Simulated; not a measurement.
# Cs2Sm2Mn2Se6, a composed functional: a self-consistent calculation at fixed positions

Program: an electronic-structure code (development build), plane waves with its own PAW datasets. The cell matches entry 4327363 of the Crystallography Open Database, at 1.015 times its volume per atom.

## Input

Lengths are in Å, energies in eV and positions fractional. Keys for the starting density, mixing and convergence are left out.

```yaml
crystal:
  lattice:
    - [4.283396, 0.0, 0.0]
    - [2.141698, -7.897317, 0.0]
    - [0.0, 0.0, -11.280073]
  atoms:
    - { symbol: Cs, position: [0.73992, 0.52016, 0.75] }
    - { symbol: Cs, position: [0.26008, 0.47984, 0.25] }
    - { symbol: Sm, position: [0.0, 0.0, 0.0] }
    - { symbol: Sm, position: [0.0, 0.0, 0.5] }
    - { symbol: Mn, position: [0.46059, 0.07882, 0.75] }
    - { symbol: Mn, position: [0.53941, 0.92118, 0.25] }
    - { symbol: Se, position: [0.37968, 0.24064, 0.94265] }
    - { symbol: Se, position: [0.62032, 0.75936, 0.44265] }
    - { symbol: Se, position: [0.62032, 0.75936, 0.05735] }
    - { symbol: Se, position: [0.37968, 0.24064, 0.55735] }
    - { symbol: Se, position: [0.05425, 0.8915, 0.75] }
    - { symbol: Se, position: [0.94575, 0.1085, 0.25] }
kpoints:
  mp_grid: { grid: [4, 3, 2], shift: [0.0, 0.0, 0.0] }
magnetization:
  spin_polarized: false
scf:
  occupations: { method: fermi_dirac }
  lower_state_search: standard
hamiltonian:
  pseudopotentials: { kind: paw }
  xc: { exchange: r2scan, correlation: pbesol }
basis:
  ecutwfc: 500
```

## Result

- Free energy: -68654.5852 eV per cell, -5721.2154 eV per atom (its zero depends on the PAW datasets)
- Energy extrapolated to zero smearing: -68654.3850 eV per cell
- Valence electrons: 176
- k-points at the start of the run: 14
- Spin: not polarised

Electrons near each atom are the smooth valence density's integral over a sphere (radii in Å: Cs 1.40, Sm 1.40, Mn 1.40, Se 1.40). The spheres may overlap, only waves up to 11 Å⁻¹ are summed, and the values aren't ionic charges.

| Atom | Electrons |
|---|---|
| Cs 1 | 6.70 |
| Cs 2 | 6.70 |
| Sm 3 | 13.61 |
| Sm 4 | 13.61 |
| Mn 5 | 14.14 |
| Mn 6 | 14.14 |
| Se 7 | 15.12 |
| Se 8 | 15.12 |
| Se 9 | 15.12 |
| Se 10 | 15.12 |
| Se 11 | 15.12 |
| Se 12 | 15.12 |

Long-wave Fourier components of the smooth valence density, as its integral over the cell times exp(-iG·r), in electrons:

| h k l | d, Å | Re | Im |
|---|---|---|---|
| 0 1 0 | 7.897 | 65.4 | 0.00 |
| 0 1 1 | 6.469 | 13.5 | 0.00 |
| 0 1 -1 | 6.469 | -13.5 | 0.00 |
| 0 0 2 | 5.640 | 1.31 | 0.00 |
| 0 1 2 | 4.590 | -6.39 | 0.00 |
| 0 1 -2 | 4.590 | -6.39 | 0.00 |
| 1 0 0 | 4.134 | -15.3 | 0.00 |
| 1 1 0 | 4.134 | -15.3 | 0.00 |
| 0 2 0 | 3.949 | -1.85 | 0.00 |
| 1 0 1 | 3.882 | 17.4 | 0.00 |
| 1 0 -1 | 3.882 | -17.4 | 0.00 |
| 1 1 1 | 3.882 | -17.4 | 0.00 |
| 1 1 -1 | 3.882 | 17.4 | 0.00 |
| 0 2 1 | 3.727 | -0.76 | 0.00 |

This state isn't known to be the ground state.
